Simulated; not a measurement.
# Cu2Na2H2, HSE06: a self-consistent calculation at fixed positions

Program: an electronic-structure code (development build), plane waves with its own PAW datasets. The cell is a known structure type with other elements put in, then strained and with its atoms displaced. It was generated, and needn't be a real material.

## Input

Lengths are in Å, energies in eV and positions fractional. Keys for the starting density, mixing and convergence are left out.

```yaml
crystal:
  lattice:
    - [3.627253, 0.000673, -0.001172]
    - [0.000673, 3.626668, -0.001166]
    - [-0.001903, -0.001893, 5.890786]
  atoms:
    - { symbol: Cu, position: [0.714521, 0.246463, 0.518657] }
    - { symbol: Cu, position: [0.246847, 0.770326, 0.46674] }
    - { symbol: Na, position: [0.24262, 0.222644, 0.17934] }
    - { symbol: Na, position: [0.724258, 0.740225, 0.836045] }
    - { symbol: H, position: [0.266858, 0.222002, 0.722653] }
    - { symbol: H, position: [0.765974, 0.743156, 0.288514] }
kpoints:
  mp_grid: { grid: [3, 3, 2], shift: [0, 0, 0] }
magnetization:
  spin_polarized: false
scf:
  occupations: { method: gaussian, width: 0.1547 }
hamiltonian:
  pseudopotentials: { kind: paw }
  xc: hse06
basis:
  ecutwfc: 420
```

## Result

The hybrid ran on the mesh above. Its free energy and density were then corrected to a 5×5×3 mesh, by adding the change that a PBE run showed between the two meshes.

- Free energy: -16250.1824 eV per cell, -2708.3637 eV per atom (its zero depends on the PAW datasets)
- Valence electrons: 58
- k-points at the start of the run: 10
- Spin: not polarised

Electrons near each atom are the smooth valence density's integral over a sphere (radii in Å: Cu 1.40, Na 1.40, H 0.66). The spheres may overlap, only waves up to 11 Å⁻¹ are summed, and the values aren't ionic charges.

| Atom | Electrons |
|---|---|
| Cu 1 | 18.51 |
| Cu 2 | 18.53 |
| Na 3 | 8.55 |
| Na 4 | 8.45 |
| H 5 | 0.54 |
| H 6 | 0.54 |

Long-wave Fourier components of the smooth valence density, as its integral over the cell times exp(-iG·r), in electrons:

| h k l | d, Å | Re | Im |
|---|---|---|---|
| 0 0 1 | 5.891 | -27.5 | -1.95 |
| 1 0 0 | 3.627 | -4.02 | -0.51 |
| 0 1 0 | 3.627 | 3.25 | -0.04 |
| 1 0 -1 | 3.090 | 17.8 | 2.44 |
| 0 1 -1 | 3.089 | 3.74 | 2.50 |
| 1 0 1 | 3.088 | -12.7 | -1.18 |
| 0 1 1 | 3.087 | -7.57 | -0.69 |
| 0 0 2 | 2.945 | 18.8 | 3.33 |
| 1 1 0 | 2.565 | 13.3 | -0.88 |
| 1 -1 0 | 2.564 | -13.1 | -5.09 |
| 1 1 -1 | 2.353 | -29.5 | -2.02 |
| 1 -1 -1 | 2.351 | 31.4 | 3.50 |
| 1 -1 1 | 2.351 | 29.0 | 5.33 |
| 1 1 1 | 2.351 | -30.7 | -3.92 |

This state isn't known to be the ground state.
